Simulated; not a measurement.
# Ge4Co2, HSE06: a self-consistent calculation at fixed positions

Program: an electronic-structure code (development build), plane waves with its own PAW datasets. The cell is a known structure type with other elements put in, at an estimated volume. It was generated, and needn't be a real material.

## Input

Lengths are in Å, energies in eV and positions fractional. Keys for the starting density, mixing and convergence are left out.

```yaml
crystal:
  lattice:
    - [0.0, 0.0, 4.84984425]
    - [2.97782243, -2.97782243, 2.42492213]
    - [2.97782243, 2.97782243, -2.42492213]
  atoms:
    - { symbol: Ge, position: [0.66112, 0.5, 0.82224] }
    - { symbol: Ge, position: [0.16112, 0.17776, 0.5] }
    - { symbol: Ge, position: [0.33888, 0.5, 0.17776] }
    - { symbol: Ge, position: [0.83888, 0.82224, 0.5] }
    - { symbol: Co, position: [0.25, 0.0, 0.0], spin: 3.0 }
    - { symbol: Co, position: [0.75, 0.0, 0.0], spin: 3.0 }
kpoints:
  mp_grid: { grid: [5, 4, 4], shift: [0, 0, 0] }
magnetization:
  spin_polarized: true
scf:
  occupations: { method: fermi_dirac }
hamiltonian:
  pseudopotentials: { kind: paw }
  xc: hse06
basis:
  ecutwfc: 420
```

## Result

- Free energy: -27431.2799 eV per cell, -4571.8800 eV per atom (its zero depends on the PAW datasets)
- Energy extrapolated to zero smearing: -27431.2596 eV per cell
- Valence electrons: 90
- k-points at the start of the run: 27
- Spin: collinear
- Total spin moment of the cell: about 2.9 μB

Electrons near each atom are the smooth valence density's integral over a sphere (radii in Å: Ge 1.40, Co 1.39). The spheres may overlap, only waves up to 11 Å⁻¹ are summed, and the values aren't ionic charges. The spin moments are the program's own, from other spheres that don't overlap.

| Atom | Electrons | Spin moment, μB |
|---|---|---|
| Ge 1 | 13.10 | 0.01 |
| Ge 2 | 13.12 | -0.03 |
| Ge 3 | 13.13 | -0.07 |
| Ge 4 | 13.12 | -0.03 |
| Co 5 | 17.25 | 1.63 |
| Co 6 | 17.25 | 1.62 |

Long-wave Fourier components of the smooth valence density, as the integral over the cell of the density times exp(-iG·r), in electrons:

| h k l | d, Å | Re | Im |
|---|---|---|---|
| 0 0 1 | 4.211 | 16.2 | -0.01 |
| 0 1 0 | 4.211 | 16.2 | 0.00 |
| 0 1 1 | 2.978 | 8.36 | 0.01 |
| 0 1 -1 | 2.978 | 8.36 | -0.01 |
| 2 1 -1 | 2.425 | 11.5 | 0.00 |
| 1 0 1 | 2.335 | -25.0 | 0.01 |
| 1 0 -2 | 2.335 | 25.0 | 0.01 |
| 1 1 1 | 2.335 | 25.0 | -0.01 |
| 1 1 -2 | 2.335 | -25.0 | -0.01 |
| 1 2 0 | 2.335 | -25.0 | -0.03 |
| 1 2 -1 | 2.335 | 25.0 | -0.03 |
| 1 -1 0 | 2.335 | 25.0 | 0.03 |
| 1 -1 -1 | 2.335 | -25.0 | 0.03 |
| 0 0 2 | 2.106 | 25.8 | 0.00 |

This state isn't known to be the ground state.
